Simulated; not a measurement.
# Cl4In2Zn, PBE: a self-consistent calculation at fixed positions

Program: an electronic-structure code (development build), plane waves with its own PAW datasets. The cell is a known structure type with other elements put in, at an estimated volume. It was generated, and needn't be a real material.

## Input

Lengths are in Å, energies in eV and positions fractional. Keys for the starting density, mixing and convergence are left out.

```yaml
crystal:
  lattice:
    - [0.0, 5.683698, 0.0]
    - [5.683698, 0.0, 0.0]
    - [2.841849, 2.841849, -5.682703]
  atoms:
    - { symbol: Cl, position: [0.35, 0.39, 0.74] }
    - { symbol: Cl, position: [0.61, 0.09, 0.26] }
    - { symbol: Cl, position: [0.91, 0.87, 0.74] }
    - { symbol: Cl, position: [0.13, 0.65, 0.26] }
    - { symbol: In, position: [0.75, 0.25, 0.5] }
    - { symbol: Zn, position: [0.0, 0.0, 0.0] }
    - { symbol: In, position: [0.5, 0.5, 0.0] }
kpoints:
  mp_grid: { grid: [4, 4, 3], shift: [0.5, 0.5, 0.0] }
magnetization:
  spin_polarized: false
scf:
  occupations: { method: fermi_dirac, width: 0.0221 }
  lower_state_search: "off"
hamiltonian:
  pseudopotentials: { kind: paw }
  xc: pbe
basis:
  ecutwfc: 420
```

## Result

- Free energy: -18835.2607 eV per cell, -2690.7515 eV per atom (its zero depends on the PAW datasets)
- Energy extrapolated to zero smearing: -18835.2606 eV per cell
- Valence electrons: 66
- k-points at the start of the run: 24
- Spin: not polarised

Electrons near each atom are the smooth valence density's integral over a sphere (radii in Å: Cl 1.28, In 1.40, Zn 1.40). The spheres may overlap, only waves up to 11 Å⁻¹ are summed, and the values aren't ionic charges.

| Atom | Electrons |
|---|---|
| Cl 1 | 6.27 |
| Cl 2 | 6.27 |
| Cl 3 | 6.27 |
| Cl 4 | 6.27 |
| In 5 | 11.53 |
| Zn 6 | 11.02 |
| In 7 | 11.53 |

Long-wave Fourier components of the smooth valence density, as its integral over the cell times exp(-iG·r), in electrons:

| h k l | d, Å | Re | Im |
|---|---|---|---|
| 0 0 1 | 5.683 | 9.04 | 0.00 |
| 0 1 0 | 5.083 | 0.77 | -8.35 |
| 0 1 1 | 5.083 | 0.77 | 8.35 |
| 1 0 0 | 5.083 | 0.77 | 8.35 |
| 1 0 1 | 5.083 | 0.77 | -8.35 |
| 1 1 1 | 4.019 | 9.20 | 0.00 |
| 1 -1 0 | 4.019 | 9.20 | 0.00 |
| 1 1 0 | 3.281 | 25.1 | 15.5 |
| 1 1 2 | 3.281 | 25.1 | -15.5 |
| 1 -1 1 | 3.281 | 25.1 | 15.5 |
| 1 -1 -1 | 3.281 | 25.1 | -15.5 |
| 0 1 2 | 3.152 | -0.12 | -9.08 |
| 0 1 -1 | 3.152 | -0.12 | 9.08 |
| 1 0 2 | 3.152 | -0.12 | 9.08 |

This state isn't known to be the ground state.
